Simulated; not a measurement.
# Si2Ag4, a composed functional: a self-consistent calculation at fixed positions

Program: an electronic-structure code (development build), plane waves with its own PAW datasets. The cell is a known structure type with other elements put in, at an estimated volume. It was generated, and needn't be a real material.

## Input

Lengths are in Å, energies in eV and positions fractional. Keys for the starting density, mixing and convergence are left out.

```yaml
crystal:
  lattice:
    - [2.560463, 4.43485, 0.0]
    - [-2.560463, 4.43485, 0.0]
    - [0.0, 0.0, 6.668269]
  atoms:
    - { symbol: Si, position: [0.3333, 0.3334, 0.276] }
    - { symbol: Si, position: [0.6666, 0.6667, 0.776] }
    - { symbol: Ag, position: [0.0, 0.0, 0.028] }
    - { symbol: Ag, position: [0.0, 0.0, 0.528] }
    - { symbol: Ag, position: [0.3333, 0.3334, 0.796] }
    - { symbol: Ag, position: [0.6666, 0.6667, 0.296] }
kpoints:
  mp_grid: { grid: [4, 4, 3], shift: [0.0, 0.0, 0.5] }
magnetization:
  spin_polarized: false
scf:
  occupations: { method: fermi_dirac, width: 0.01 }
  lower_state_search: "off"
hamiltonian:
  pseudopotentials: { kind: paw }
  xc:
    exchange: { pbe: { weight: 1.0, kappa: 0.742, mu: 0.1245 } }
    correlation: pbesol
basis:
  ecutwfc: 420
```

## Result

- Free energy: -31328.3311 eV per cell, -5221.3885 eV per atom (its zero depends on the PAW datasets)
- Energy extrapolated to zero smearing: -31328.3311 eV per cell
- Valence electrons: 84
- k-points at the start of the run: 17
- Spin: not polarised

Electrons near each atom are the smooth valence density's integral over a sphere (radii in Å: Si 1.40, Ag 1.40). The spheres may overlap, only waves up to 11 Å⁻¹ are summed, and the values aren't ionic charges.

| Atom | Electrons |
|---|---|
| Si 1 | 2.64 |
| Si 2 | 2.64 |
| Ag 3 | 17.76 |
| Ag 4 | 17.76 |
| Ag 5 | 17.83 |
| Ag 6 | 17.83 |

Long-wave Fourier components of the smooth valence density, as its integral over the cell times exp(-iG·r), in electrons:

| h k l | d, Å | Re | Im |
|---|---|---|---|
| 0 1 0 | 4.435 | 13.4 | 0.01 |
| 1 0 0 | 4.435 | 13.4 | -0.01 |
| 1 1 0 | 4.435 | 13.4 | 0.00 |
| 0 1 1 | 3.693 | 21.1 | -6.64 |
| 0 1 -1 | 3.693 | -21.1 | -6.63 |
| 1 0 1 | 3.693 | 21.1 | -6.63 |
| 1 0 -1 | 3.693 | -21.1 | -6.64 |
| 1 1 1 | 3.693 | -21.1 | 6.63 |
| 1 1 -1 | 3.693 | 21.1 | 6.63 |
| 0 0 2 | 3.334 | 0.36 | 6.29 |
| 0 1 2 | 2.665 | 31.7 | -14.4 |
| 0 1 -2 | 2.665 | 31.7 | 14.4 |
| 1 0 2 | 2.665 | 31.7 | -14.4 |
| 1 0 -2 | 2.665 | 31.7 | 14.4 |

This state isn't known to be the ground state.
